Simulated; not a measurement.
# Li4In4S8, PBE: a self-consistent calculation at fixed positions

Program: an electronic-structure code (development build), plane waves with its own PAW datasets. The cell is a slab in vacuum. It was generated, and needn't be a real material.

## Input

Lengths are in Å, energies in eV and positions fractional. Keys for the starting density, mixing and convergence are left out.

```yaml
crystal:
  lattice:
    - [9.589506, 0.0, 0.0]
    - [4.626241, -9.438929, 0.0]
    - [0.0, 0.0, 12.259574]
  atoms:
    - { symbol: Li, position: [0.840909, 0.214666, 0.240561] }
    - { symbol: Li, position: [0.262946, 0.868879, 0.31061] }
    - { symbol: Li, position: [0.802139, 0.564839, 0.097673] }
    - { symbol: Li, position: [0.379516, 0.877306, 0.018608] }
    - { symbol: In, position: [0.228205, 0.228576, 0.184007] }
    - { symbol: In, position: [0.657181, 0.910217, 0.272081] }
    - { symbol: In, position: [0.437231, 0.493514, 0.160145] }
    - { symbol: In, position: [0.013721, 0.820048, 0.075381] }
    - { symbol: S, position: [0.479283, 0.021001, 0.117223] }
    - { symbol: S, position: [0.062911, 0.355561, 0.029877] }
    - { symbol: S, position: [0.275604, 0.761343, 0.139685] }
    - { symbol: S, position: [0.683859, 0.4459, 0.223899] }
    - { symbol: S, position: [0.109662, 0.128, 0.314316] }
    - { symbol: S, position: [0.840043, 0.095496, 0.062042] }
    - { symbol: S, position: [0.274158, 0.416797, 0.288735] }
    - { symbol: S, position: [0.874647, 0.722585, 0.209717] }
kpoints:
  mp_grid: { grid: [2, 2, 1], shift: [0.0, 0.5, 0.0] }
magnetization:
  spin_polarized: false
scf:
  occupations: { method: fermi_dirac }
  lower_state_search: "off"
hamiltonian:
  pseudopotentials: { kind: paw }
  xc: pbe
basis:
  ecutwfc: 420
```

## Result

- Free energy: -30431.3205 eV per cell, -1901.9575 eV per atom (its zero depends on the PAW datasets)
- Energy extrapolated to zero smearing: -30431.1412 eV per cell
- Valence electrons: 112
- k-points at the start of the run: 2
- Spin: not polarised

Electrons near each atom are the smooth valence density's integral over a sphere (radii in Å: Li 1.40, In 1.40, S 1.32). The spheres may overlap, only waves up to 11 Å⁻¹ are summed, and the values aren't ionic charges.

| Atom | Electrons |
|---|---|
| Li 1 | 2.77 |
| Li 2 | 2.53 |
| Li 3 | 2.52 |
| Li 4 | 2.52 |
| In 5 | 11.48 |
| In 6 | 11.48 |
| In 7 | 11.43 |
| In 8 | 11.35 |
| S 9 | 5.27 |
| S 10 | 5.12 |
| S 11 | 5.36 |
| S 12 | 5.30 |
| S 13 | 5.24 |
| S 14 | 5.03 |
| S 15 | 5.13 |
| S 16 | 5.33 |

Long-wave Fourier components of the smooth valence density, as its integral over the cell times exp(-iG·r), in electrons:

| h k l | d, Å | Re | Im |
|---|---|---|---|
| 0 0 1 | 12.260 | 42.8 | -81.1 |
| 0 1 0 | 9.439 | 6.64 | 0.53 |
| 1 0 0 | 8.611 | 3.31 | -10.7 |
| 1 1 0 | 8.488 | -5.55 | 6.50 |
| 0 1 1 | 7.479 | -0.48 | 1.71 |
| 0 1 -1 | 7.479 | 1.61 | 6.89 |
| 1 0 1 | 7.046 | 0.22 | -0.32 |
| 1 0 -1 | 7.046 | 14.3 | -9.83 |
| 1 1 1 | 6.978 | 9.48 | 12.5 |
| 1 1 -1 | 6.978 | 0.17 | -1.00 |
| 0 0 2 | 6.130 | -26.8 | -39.1 |
| 1 -1 0 | 5.304 | 18.3 | 6.43 |
| 1 2 0 | 5.218 | -27.8 | 9.02 |
| 0 1 2 | 5.141 | 7.93 | 10.9 |

This state isn't known to be the ground state.
